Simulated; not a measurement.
# In2Tl2SSe3, r2SCAN: a self-consistent calculation at fixed positions

Program: an electronic-structure code (development build), plane waves with its own PAW datasets. The cell is a crystal's, with a point defect. It was generated, and needn't be a real material.

## Input

Lengths are in Å, energies in eV and positions fractional. Keys for the starting density, mixing and convergence are left out.

```yaml
crystal:
  lattice:
    - [-3.879679, 3.905861, 3.28595]
    - [3.887567, -3.90539, 3.294697]
    - [3.874818, 3.900529, -3.285394]
  atoms:
    - { symbol: In, position: [0.763968, 0.251974, 0.490042] }
    - { symbol: In, position: [0.208259, 0.706526, 0.443777] }
    - { symbol: Tl, position: [0.211315, 0.197011, 0.015043] }
    - { symbol: Tl, position: [0.762858, 0.731527, 0.0003] }
    - { symbol: S, position: [0.658942, 0.166845, 0.829922] }
    - { symbol: Se, position: [0.157759, 0.318457, 0.476391] }
    - { symbol: Se, position: [0.322174, 0.832032, 0.130886] }
    - { symbol: Se, position: [0.828381, 0.725858, 0.486392] }
kpoints:
  mp_grid: { grid: [4, 4, 3], shift: [0.5, 0.5, 0.0] }
magnetization:
  spin_polarized: false
scf:
  occupations: { method: fermi_dirac }
  lower_state_search: "off"
hamiltonian:
  pseudopotentials: { kind: paw }
  xc: r2scan
basis:
  ecutwfc: 500
```

## Result

- Free energy: -51484.9156 eV per cell, -6435.6144 eV per atom (its zero depends on the PAW datasets)
- Energy extrapolated to zero smearing: -51484.9154 eV per cell
- Valence electrons: 106
- k-points at the start of the run: 24
- Spin: not polarised

Electrons near each atom are the smooth valence density's integral over a sphere (radii in Å: In 1.40, Tl 1.40, S 1.32, Se 1.40). The spheres may overlap, only waves up to 11 Å⁻¹ are summed, and the values aren't ionic charges.

| Atom | Electrons |
|---|---|
| In 1 | 11.53 |
| In 2 | 11.57 |
| Tl 3 | 11.26 |
| Tl 4 | 11.23 |
| S 5 | 5.24 |
| Se 6 | 15.25 |
| Se 7 | 15.14 |
| Se 8 | 15.03 |

Long-wave Fourier components of the smooth valence density, as its integral over the cell times exp(-iG·r), in electrons:

| h k l | d, Å | Re | Im |
|---|---|---|---|
| 1 -1 0 | 5.508 | -0.63 | 0.29 |
| 0 0 1 | 5.501 | -15.8 | -14.7 |
| 1 0 0 | 5.032 | 12.3 | -7.36 |
| 0 1 -1 | 5.031 | 4.83 | 7.80 |
| 0 1 0 | 5.026 | 0.47 | 9.23 |
| 1 0 -1 | 5.014 | -2.63 | -7.25 |
| 1 -1 1 | 3.903 | 8.30 | 0.15 |
| 1 -1 -1 | 3.881 | 7.20 | -13.7 |
| 1 1 -1 | 3.290 | 7.28 | -11.5 |
| 1 -2 1 | 3.084 | 24.6 | 16.6 |
| 1 0 1 | 3.082 | -28.2 | -6.68 |
| 2 -1 0 | 3.081 | 27.0 | 12.6 |
| 0 1 -2 | 3.079 | -15.2 | 7.94 |
| 1 -2 0 | 3.077 | -23.9 | -0.10 |

This state isn't known to be the ground state.
